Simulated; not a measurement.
# Ir3LaB2, r2SCAN: a self-consistent calculation at fixed positions

Program: an electronic-structure code (development build), plane waves with its own PAW datasets. The cell is a known structure type with other elements put in, then strained and with its atoms displaced. It was generated, and needn't be a real material.

## Input

Lengths are in Å, energies in eV and positions fractional. Keys for the starting density, mixing and convergence are left out.

```yaml
crystal:
  lattice:
    - [2.82754, 4.980189, -0.019768]
    - [-2.77967, 4.952551, -0.057554]
    - [0.022387, -0.026449, 3.290834]
  atoms:
    - { symbol: Ir, position: [0.509647, 0.487189, 0.494258] }
    - { symbol: Ir, position: [0.505598, 0.989066, 0.522674] }
    - { symbol: Ir, position: [0.989117, 0.511077, 0.551585] }
    - { symbol: La, position: [0.992581, 0.000926, 0.981678] }
    - { symbol: B, position: [0.341476, 0.316969, 0.962468] }
    - { symbol: B, position: [0.668017, 0.649299, 0.0285] }
kpoints:
  mp_grid: { grid: [4, 4, 6], shift: [0.0, 0.0, 0.0] }
magnetization:
  spin_polarized: false
scf:
  occupations: { method: fermi_dirac }
  lower_state_search: "off"
hamiltonian:
  pseudopotentials: { kind: paw }
  xc: r2scan
basis:
  ecutwfc: 500
```

## Result

- Free energy: -42427.4196 eV per cell, -7071.2366 eV per atom (its zero depends on the PAW datasets)
- Energy extrapolated to zero smearing: -42427.3755 eV per cell
- Valence electrons: 68
- k-points at the start of the run: 52
- Spin: not polarised

Electrons near each atom are the smooth valence density's integral over a sphere (radii in Å: Ir 1.40, La 1.40, B 1.15). The spheres may overlap, only waves up to 11 Å⁻¹ are summed, and the values aren't ionic charges.

| Atom | Electrons |
|---|---|
| Ir 1 | 16.09 |
| Ir 2 | 16.13 |
| Ir 3 | 16.11 |
| La 4 | 8.23 |
| B 5 | 2.84 |
| B 6 | 2.87 |

Long-wave Fourier components of the smooth valence density, as its integral over the cell times exp(-iG·r), in electrons:

| h k l | d, Å | Re | Im |
|---|---|---|---|
| 1 1 0 | 4.966 | -8.70 | -0.03 |
| 1 0 0 | 4.903 | -8.86 | 2.68 |
| 0 1 0 | 4.862 | -8.71 | 0.51 |
| 0 0 1 | 3.290 | -24.2 | 5.30 |
| 2 1 0 | 2.863 | -3.67 | 0.18 |
| 1 2 0 | 2.838 | -3.66 | -2.00 |
| 1 -1 0 | 2.803 | -3.67 | -1.78 |
| 1 1 -1 | 2.763 | 11.3 | 4.43 |
| 0 1 -1 | 2.750 | 10.8 | 0.27 |
| 1 0 1 | 2.737 | 11.8 | 1.04 |
| 1 0 -1 | 2.727 | 11.3 | -3.53 |
| 1 1 1 | 2.723 | 10.2 | -4.07 |
| 0 1 1 | 2.700 | 10.7 | -1.46 |
| 2 2 0 | 2.483 | 25.6 | 0.89 |

This state isn't known to be the ground state.
